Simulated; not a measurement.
# Pb2Co3Se2, a composed functional: a self-consistent calculation at fixed positions

Program: an electronic-structure code (development build), plane waves with its own PAW datasets. The cell is a known structure type with other elements put in, then strained and with its atoms displaced. It was generated, and needn't be a real material.

## Input

Lengths are in Å, energies in eV and positions fractional. Keys for the starting density, mixing and convergence are left out.

```yaml
crystal:
  lattice:
    - [2.780253, -1.597503, -4.542188]
    - [0.005575, 3.197402, -4.539618]
    - [2.776299, 1.601658, 4.538298]
  atoms:
    - { symbol: Pb, position: [0.008009, 0.995156, 0.993324] }
    - { symbol: Pb, position: [0.489185, 0.507917, 0.514378] }
    - { symbol: Co, position: [0.492238, 0.995402, 0.491475] }
    - { symbol: Co, position: [0.992489, 0.499782, 0.497693] }
    - { symbol: Co, position: [0.979433, 0.044643, 0.512097] }
    - { symbol: Se, position: [0.271348, 0.292527, 0.865374] }
    - { symbol: Se, position: [0.720145, 0.712588, 0.156454] }
kpoints:
  mp_grid: { grid: [4, 4, 4], shift: [0.0, 0.5, 0.5] }
magnetization:
  spin_polarized: false
scf:
  occupations: { method: fermi_dirac }
  lower_state_search: "off"
hamiltonian:
  pseudopotentials: { kind: paw }
  xc: { exchange: r2scan, correlation: pbesol }
total_charge: -1
basis:
  ecutwfc: 500
```

## Result

- Free energy: -50231.5297 eV per cell, -7175.9328 eV per atom (its zero depends on the PAW datasets)
- Energy extrapolated to zero smearing: -50231.4307 eV per cell
- Valence electrons: 112
- k-points at the start of the run: 32
- Spin: not polarised

Electrons near each atom are the smooth valence density's integral over a sphere (radii in Å: Pb 1.40, Co 1.39, Se 1.40). The spheres may overlap, only waves up to 11 Å⁻¹ are summed, and the values aren't ionic charges.

| Atom | Electrons |
|---|---|
| Pb 1 | 12.15 |
| Pb 2 | 12.18 |
| Co 3 | 17.00 |
| Co 4 | 17.11 |
| Co 5 | 17.12 |
| Se 6 | 15.50 |
| Se 7 | 15.53 |

Long-wave Fourier components of the smooth valence density, as its integral over the cell times exp(-iG·r), in electrons:

| h k l | d, Å | Re | Im |
|---|---|---|---|
| 1 1 -1 | 4.540 | 8.47 | -0.27 |
| 0 0 1 | 4.535 | -28.2 | 0.36 |
| 1 0 0 | 4.533 | 10.4 | 0.57 |
| 0 1 0 | 4.524 | 7.62 | -2.77 |
| 1 1 0 | 3.932 | -18.5 | -4.21 |
| 0 1 -1 | 3.924 | -18.1 | 2.12 |
| 1 0 -1 | 3.922 | -17.2 | -4.92 |
| 2 1 -1 | 2.780 | 21.9 | 2.05 |
| 1 0 1 | 2.778 | 15.7 | -0.95 |
| 1 1 -2 | 2.778 | 14.1 | 2.73 |
| 1 2 -1 | 2.776 | 22.9 | 5.98 |
| 0 1 1 | 2.773 | 15.0 | 1.91 |
| 1 -1 0 | 2.770 | 21.0 | 5.20 |
| 2 2 -1 | 2.372 | -35.6 | -0.97 |

This state isn't known to be the ground state.
